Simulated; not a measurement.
# S4FCu3, PBEsol: a self-consistent calculation at fixed positions

Program: an electronic-structure code (development build), plane waves with its own PAW datasets. The cell is a known structure type with other elements put in, then strained and with its atoms displaced. It was generated, and needn't be a real material.

## Input

Lengths are in Å, energies in eV and positions fractional. Keys for the starting density, mixing and convergence are left out.

```yaml
crystal:
  lattice:
    - [-3.167326, 3.233648, 3.448206]
    - [3.241468, -3.298179, 3.586879]
    - [3.251142, 3.381995, -3.512737]
  atoms:
    - { symbol: S, position: [0.333778, 0.274006, 0.320785] }
    - { symbol: S, position: [0.677449, 0.990352, 0.991201] }
    - { symbol: S, position: [0.004396, 0.047059, 0.669736] }
    - { symbol: S, position: [0.967793, 0.661584, 0.012059] }
    - { symbol: F, position: [0.998751, 0.008968, 0.008724] }
    - { symbol: Cu, position: [0.009054, 0.498534, 0.511462], spin: 1, spin_axis: [1.0, 0.0, 0.0] }
    - { symbol: Cu, position: [0.523458, 0.011119, 0.502478], spin: 1, spin_axis: [-0.5, 0.86602, 0.0] }
    - { symbol: Cu, position: [0.492152, 0.478905, 0.987083], spin: 1, spin_axis: [-0.49999, -0.86603, 0.0] }
kpoints:
  mp_grid: { grid: [4, 4, 4], shift: [0.0, 0.5, 0.0] }
magnetization:
  noncollinear: true
  spin_orbit: false
scf:
  occupations: { method: gaussian, width: 0.1595 }
hamiltonian:
  pseudopotentials: { kind: paw }
  xc: pbesol
basis:
  ecutwfc: 420
```

## Result

- Free energy: -24095.7345 eV per cell, -3011.9668 eV per atom (its zero depends on the PAW datasets)
- Energy extrapolated to zero smearing: -24095.6877 eV per cell
- Valence electrons: 88
- k-points at the start of the run: 32
- Spin: spinor wavefunctions
- Total spin moment of the cell: about (-0.1, 0.3, 0.0) μB

Electrons near each atom are the smooth valence density's integral over a sphere (radii in Å: S 1.32, F 0.96, Cu 1.40). The spheres may overlap, only waves up to 11 Å⁻¹ are summed, and the values aren't ionic charges. The spin moments are the program's own, under a smooth weight round each atom that overlaps its neighbours', so an atom can show some of a neighbour's spin and they needn't add up to the total.

| Atom | Electrons | Spin moment (x, y, z), μB |
|---|---|---|
| S 1 | 5.25 | 0.00, 0.01, 0.00 |
| S 2 | 5.26 | -0.01, 0.01, 0.00 |
| S 3 | 5.06 | -0.05, 0.11, 0.00 |
| S 4 | 5.04 | -0.02, 0.04, 0.00 |
| F 5 | 6.80 | -0.02, 0.04, 0.00 |
| Cu 6 | 17.91 | 0.00, 0.01, 0.00 |
| Cu 7 | 18.12 | -0.01, 0.01, 0.00 |
| Cu 8 | 18.01 | -0.01, 0.01, 0.00 |

Long-wave Fourier components of the smooth valence density, as its integral over the cell times exp(-iG·r), in electrons:

| h k l | d, Å | Re | Im |
|---|---|---|---|
| 0 1 -1 | 4.865 | -8.10 | 3.17 |
| 0 1 0 | 4.823 | -5.21 | -5.53 |
| 1 0 0 | 4.772 | -6.12 | 1.64 |
| 1 0 -1 | 4.717 | -6.42 | -0.50 |
| 0 0 1 | 4.693 | -6.24 | 2.34 |
| 1 -1 0 | 4.573 | -5.84 | 0.90 |
| 1 1 -1 | 3.516 | 44.6 | -1.42 |
| 1 -1 1 | 3.307 | 43.8 | -3.39 |
| 1 -1 -1 | 3.245 | 47.5 | -2.74 |
| 0 2 -1 | 2.828 | -9.61 | -2.46 |
| 1 1 0 | 2.817 | -11.4 | 10.4 |
| 1 1 -2 | 2.811 | -9.84 | 7.87 |
| 2 0 -1 | 2.749 | -10.4 | 0.68 |
| 0 1 -2 | 2.749 | -10.2 | 3.17 |

This state isn't known to be the ground state.
